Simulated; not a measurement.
# GaTiFe2, a composed functional: a self-consistent calculation at fixed positions

Program: an electronic-structure code (development build), plane waves with its own PAW datasets. The cell matches entry 1524873 of the Crystallography Open Database, at 0.986 times its volume per atom.

## Input

Lengths are in Å, energies in eV and positions fractional. Keys for the starting density, mixing and convergence are left out.

```yaml
crystal:
  lattice:
    - [0.0, 2.913596, 2.913596]
    - [2.913596, 0.0, 2.913596]
    - [2.913596, 2.913596, 0.0]
  atoms:
    - { symbol: Ga, position: [0.0, 0.0, 0.0] }
    - { symbol: Ti, position: [0.5, 0.5, 0.5] }
    - { symbol: Fe, position: [0.25, 0.25, 0.25] }
    - { symbol: Fe, position: [0.75, 0.75, 0.75] }
kpoints:
  mp_grid: { grid: [3, 3, 3], shift: [0, 0, 0] }
magnetization:
  spin_polarized: false
scf:
  occupations: { method: fermi_dirac }
hamiltonian:
  pseudopotentials: { kind: paw }
  xc:
    exchange: pbe
    correlation: pbe
    exx: { coeff: 0.384, omega: 0.196 }
basis:
  ecutwfc: 420
```

## Result

The hybrid ran on the mesh above. Its free energy and density were then corrected to a 5×5×5 mesh, by adding the change that a PBE run showed between the two meshes.

- Free energy: -15237.7464 eV per cell, -3809.4366 eV per atom (its zero depends on the PAW datasets)
- Valence electrons: 57
- k-points at the start of the run: 4
- Spin: not polarised

Electrons near each atom are the smooth valence density's integral over a sphere (radii in Å: Ga 1.40, Ti 1.40, Fe 1.40). The spheres may overlap, only waves up to 11 Å⁻¹ are summed, and the values aren't ionic charges.

| Atom | Electrons |
|---|---|
| Ga 1 | 12.63 |
| Ti 2 | 11.28 |
| Fe 3 | 16.20 |
| Fe 4 | 16.20 |

Long-wave Fourier components of the smooth valence density, as the integral over the cell of the density times exp(-iG·r), in electrons:

| h k l | d, Å | Re | Im |
|---|---|---|---|
| 0 1 0 | 3.364 | 1.80 | 0.00 |
| 1 0 0 | 3.364 | 1.80 | 0.00 |
| 1 1 1 | 3.364 | 1.80 | 0.00 |
| 0 0 1 | 3.364 | 1.80 | 0.00 |
| 0 1 1 | 2.914 | -6.60 | 0.00 |
| 1 0 1 | 2.914 | -6.60 | 0.00 |
| 1 1 0 | 2.914 | -6.60 | 0.00 |
| 1 1 2 | 2.060 | 29.2 | 0.00 |
| 1 2 1 | 2.060 | 29.2 | 0.00 |
| 1 -1 0 | 2.060 | 29.2 | 0.00 |
| 2 1 1 | 2.060 | 29.2 | 0.00 |
| 0 1 -1 | 2.060 | 29.2 | 0.00 |
| 1 0 -1 | 2.060 | 29.2 | 0.00 |
| 1 2 0 | 1.757 | 2.34 | 0.00 |

This state isn't known to be the ground state. Spin polarisation was switched off, and a magnetic state may lie much lower.
